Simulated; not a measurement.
# Fe2N4C2, PBE with spin-orbit coupling: a self-consistent calculation at fixed positions

Program: an electronic-structure code (development build), plane waves with its own PAW datasets. The cell is strained, with displaced atoms. It was generated, and needn't be a real material.

## Input

Lengths are in Å, energies in eV and positions fractional. Keys for the starting density, mixing and convergence are left out.

```yaml
crystal:
  lattice:
    - [1.641738, 2.710233, -0.035504]
    - [-1.691235, 2.738811, 0.006278]
    - [-0.120156, -0.048526, 9.516923]
  atoms:
    - { symbol: Fe, position: [0.012, 0.011966, 0.49822], spin: 4, spin_axis: [-0.01262, -0.0051, 0.99991] }
    - { symbol: Fe, position: [0.998695, 0.991262, 0.9919], spin: -4, spin_axis: [-0.01262, -0.0051, 0.99991] }
    - { symbol: "N", position: [0.674104, 0.653268, 0.385307] }
    - { symbol: "N", position: [0.315762, 0.360095, 0.889835] }
    - { symbol: "N", position: [0.652436, 0.696847, 0.130322] }
    - { symbol: "N", position: [0.322056, 0.348241, 0.626529] }
    - { symbol: C, position: [0.644166, 0.686553, 0.257422] }
    - { symbol: C, position: [0.296625, 0.328197, 0.758503] }
kpoints:
  mp_grid: { grid: [6, 6, 2], shift: [0.0, 0.5, 0.5] }
magnetization:
  noncollinear: true
  spin_orbit: true
scf:
  occupations: { method: fermi_dirac }
hamiltonian:
  pseudopotentials: { kind: paw_fr }
  xc: pbe
basis:
  ecutwfc: 420
```

## Result

- Free energy: -10997.1669 eV per cell, -1374.6459 eV per atom (its zero depends on the PAW datasets)
- Energy extrapolated to zero smearing: -10997.0878 eV per cell
- Valence electrons: 60
- k-points at the start of the run: 72
- Spin: spinor wavefunctions
- Total spin moment of the cell: about (0.0, 0.0, 0.0) μB

Electrons near each atom are the smooth valence density's integral over a sphere (radii in Å: Fe 1.40, N 1.02, C 1.06). The spheres may overlap, only waves up to 11 Å⁻¹ are summed, and the values aren't ionic charges. The spin moments are the program's own, under a smooth weight round each atom that overlaps its neighbours', so an atom can show some of a neighbour's spin and they needn't add up to the total.

| Atom | Electrons | Spin moment (x, y, z), μB |
|---|---|---|
| Fe 1 | 15.38 | 2.94, -1.22, 0.24 |
| Fe 2 | 15.42 | -2.92, 1.21, -0.24 |
| N 3 | 5.41 | 0.22, -0.09, 0.02 |
| N 4 | 5.35 | -0.25, 0.10, -0.02 |
| N 5 | 5.36 | -0.13, 0.06, -0.01 |
| N 6 | 5.26 | 0.15, -0.06, 0.01 |
| C 7 | 5.33 | 0.01, 0.00, 0.00 |
| C 8 | 5.03 | 0.00, 0.00, 0.00 |

Long-wave Fourier components of the smooth valence density, as the integral over the cell of the density times exp(-iG·r), in electrons:

| h k l | d, Å | Re | Im |
|---|---|---|---|
| 0 0 1 | 9.514 | 0.01 | 0.41 |
| 0 0 2 | 4.757 | 22.2 | 2.16 |
| 0 0 3 | 3.171 | -0.09 | 1.73 |
| 0 1 0 | 2.865 | 13.3 | 0.49 |
| 1 0 0 | 2.820 | 13.9 | -1.40 |
| 0 1 1 | 2.756 | 11.2 | 0.89 |
| 0 1 -1 | 2.731 | -10.3 | 1.61 |
| 1 1 0 | 2.724 | 12.8 | -1.06 |
| 1 0 -1 | 2.724 | -11.0 | -1.43 |
| 1 0 1 | 2.684 | 10.6 | 1.67 |
| 1 1 -1 | 2.626 | 10.0 | 2.60 |
| 1 1 1 | 2.611 | -10.2 | 3.31 |
| 0 1 2 | 2.472 | 21.2 | -0.24 |
| 1 0 -2 | 2.455 | 21.3 | -2.24 |

This state isn't known to be the ground state.
